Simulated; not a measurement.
# Na7Cl8, PBE: a self-consistent calculation at fixed positions

Program: an electronic-structure code (development build), plane waves with its own PAW datasets. The cell is a crystal's, with a point defect. It was generated, and needn't be a real material.

## Input

Lengths are in Å, energies in eV and positions fractional. Keys for the starting density, mixing and convergence are left out.

```yaml
crystal:
  lattice:
    - [0.0, 5.64637116, 5.64637116]
    - [5.64637116, 0.0, 5.64637116]
    - [5.64637116, 5.64637116, 0.0]
  atoms:
    - { symbol: Na, position: [0.0, 0.0, 0.5] }
    - { symbol: Na, position: [0.0, 0.5, 0.0] }
    - { symbol: Na, position: [0.0, 0.5, 0.5] }
    - { symbol: Na, position: [0.5, 0.0, 0.0] }
    - { symbol: Na, position: [0.5, 0.0, 0.5] }
    - { symbol: Na, position: [0.5, 0.5, 0.0] }
    - { symbol: Na, position: [0.5, 0.5, 0.5] }
    - { symbol: Cl, position: [0.25, 0.25, 0.25] }
    - { symbol: Cl, position: [0.25, 0.25, 0.75], spin: 0.1667 }
    - { symbol: Cl, position: [0.25, 0.75, 0.25], spin: 0.1667 }
    - { symbol: Cl, position: [0.25, 0.75, 0.75], spin: 0.1667 }
    - { symbol: Cl, position: [0.75, 0.25, 0.25], spin: 0.1667 }
    - { symbol: Cl, position: [0.75, 0.25, 0.75], spin: 0.1667 }
    - { symbol: Cl, position: [0.75, 0.75, 0.25], spin: 0.1667 }
    - { symbol: Cl, position: [0.75, 0.75, 0.75] }
kpoints:
  mp_grid: { grid: [3, 3, 3], shift: [0.0, 0.0, 0.0] }
magnetization:
  spin_polarized: true
scf:
  occupations: { method: fermi_dirac, width: 0.0138 }
hamiltonian:
  pseudopotentials: { kind: paw }
  xc: pbe
basis:
  ecutwfc: 420
```

## Result

- Free energy: -19065.0974 eV per cell, -1271.0065 eV per atom (its zero depends on the PAW datasets)
- Energy extrapolated to zero smearing: -19065.0910 eV per cell
- Valence electrons: 119
- k-points at the start of the run: 4
- Spin: collinear
- Total spin moment of the cell: about 1.0 μB

Electrons near each atom are the smooth valence density's integral over a sphere (radii in Å: Na 1.40, Cl 1.28). The spheres may overlap, only waves up to 11 Å⁻¹ are summed, and the values aren't ionic charges. The spin moments are the program's own, from other spheres that don't overlap.

| Atom | Electrons | Spin moment, μB |
|---|---|---|
| Na 1 | 8.25 | 0.00 |
| Na 2 | 8.25 | 0.00 |
| Na 3 | 8.25 | 0.00 |
| Na 4 | 8.25 | 0.00 |
| Na 5 | 8.25 | 0.00 |
| Na 6 | 8.25 | 0.00 |
| Na 7 | 8.26 | 0.00 |
| Cl 8 | 6.24 | 0.03 |
| Cl 9 | 6.18 | 0.14 |
| Cl 10 | 6.18 | 0.14 |
| Cl 11 | 6.18 | 0.14 |
| Cl 12 | 6.18 | 0.14 |
| Cl 13 | 6.18 | 0.14 |
| Cl 14 | 6.18 | 0.14 |
| Cl 15 | 6.24 | 0.03 |

Long-wave Fourier components of the smooth valence density, as its integral over the cell times exp(-iG·r), in electrons:

| h k l | d, Å | Re | Im |
|---|---|---|---|
| 0 0 1 | 6.520 | -8.12 | 0.00 |
| 0 1 0 | 6.520 | -8.12 | 0.00 |
| 1 0 0 | 6.520 | -8.12 | 0.00 |
| 1 1 1 | 6.520 | -8.12 | 0.00 |
| 0 1 1 | 5.646 | -7.91 | 0.00 |
| 1 0 1 | 5.646 | -7.91 | 0.00 |
| 1 1 0 | 5.646 | -7.91 | 0.00 |
| 1 2 1 | 3.993 | -7.24 | 0.00 |
| 2 1 1 | 3.993 | -7.24 | 0.00 |
| 0 1 -1 | 3.993 | -7.24 | 0.00 |
| 1 0 -1 | 3.993 | -7.24 | 0.00 |
| 1 1 2 | 3.993 | -7.24 | 0.00 |
| 1 -1 0 | 3.993 | -7.24 | 0.00 |
| 0 1 2 | 3.405 | -6.92 | 0.00 |

This state isn't known to be the ground state.
